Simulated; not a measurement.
# CuTaN2, r2SCAN: a self-consistent calculation at fixed positions

Program: an electronic-structure code (development build), plane waves with its own PAW datasets. The cell is a crystal's, with a point defect. It was generated, and needn't be a real material.

## Input

Lengths are in Å, energies in eV and positions fractional. Keys for the starting density, mixing and convergence are left out.

```yaml
crystal:
  lattice:
    - [3.035961, -0.043196, 0.005788]
    - [-1.55539, 2.819883, 0.067622]
    - [0.035667, -1.714596, 5.778088]
  atoms:
    - { symbol: Cu, position: [0.489712, 0.982398, 0.498848] }
    - { symbol: Ta, position: [0.993902, 0.992604, 0.993677] }
    - { symbol: "N", position: [0.121557, 0.246965, 0.361277] }
    - { symbol: "N", position: [0.868237, 0.734668, 0.6428] }
kpoints:
  mp_grid: { grid: [7, 7, 3], shift: [0.0, 0.5, 0.0] }
magnetization:
  spin_polarized: false
scf:
  occupations: { method: fermi_dirac }
  lower_state_search: "off"
hamiltonian:
  pseudopotentials: { kind: paw }
  xc: r2scan
basis:
  ecutwfc: 500
```

## Result

- Free energy: -17341.8695 eV per cell, -4335.4674 eV per atom (its zero depends on the PAW datasets)
- Energy extrapolated to zero smearing: -17341.8250 eV per cell
- Valence electrons: 42
- k-points at the start of the run: 74
- Spin: not polarised

Electrons near each atom are the smooth valence density's integral over a sphere (radii in Å: Cu 1.40, Ta 1.40, N 1.02). The spheres may overlap, only waves up to 11 Å⁻¹ are summed, and the values aren't ionic charges.

| Atom | Electrons |
|---|---|
| Cu 1 | 19.54 |
| Ta 2 | 11.15 |
| N 3 | 4.79 |
| N 4 | 4.84 |

Long-wave Fourier components of the smooth valence density, as the integral over the cell of the density times exp(-iG·r), in electrons:

| h k l | d, Å | Re | Im |
|---|---|---|---|
| 0 0 1 | 5.819 | -12.6 | 0.37 |
| 0 0 2 | 2.910 | 19.2 | 0.75 |
| 0 1 -1 | 2.738 | -2.98 | -1.04 |
| 0 1 0 | 2.702 | 19.1 | 1.78 |
| 1 -1 0 | 2.675 | -3.86 | 0.47 |
| 1 0 0 | 2.618 | -3.89 | -0.53 |
| 1 -1 1 | 2.564 | 19.3 | -0.37 |
| 1 0 -1 | 2.505 | 18.9 | 0.77 |
| 1 -1 -1 | 2.317 | 11.9 | -0.83 |
| 0 1 -2 | 2.301 | 12.1 | 0.63 |
| 1 0 1 | 2.286 | 11.8 | 1.16 |
| 0 1 1 | 2.239 | -11.7 | -1.25 |
| 1 -1 2 | 2.115 | -11.8 | 0.84 |
| 1 0 -2 | 2.076 | -11.6 | -0.95 |

This state isn't known to be the ground state.
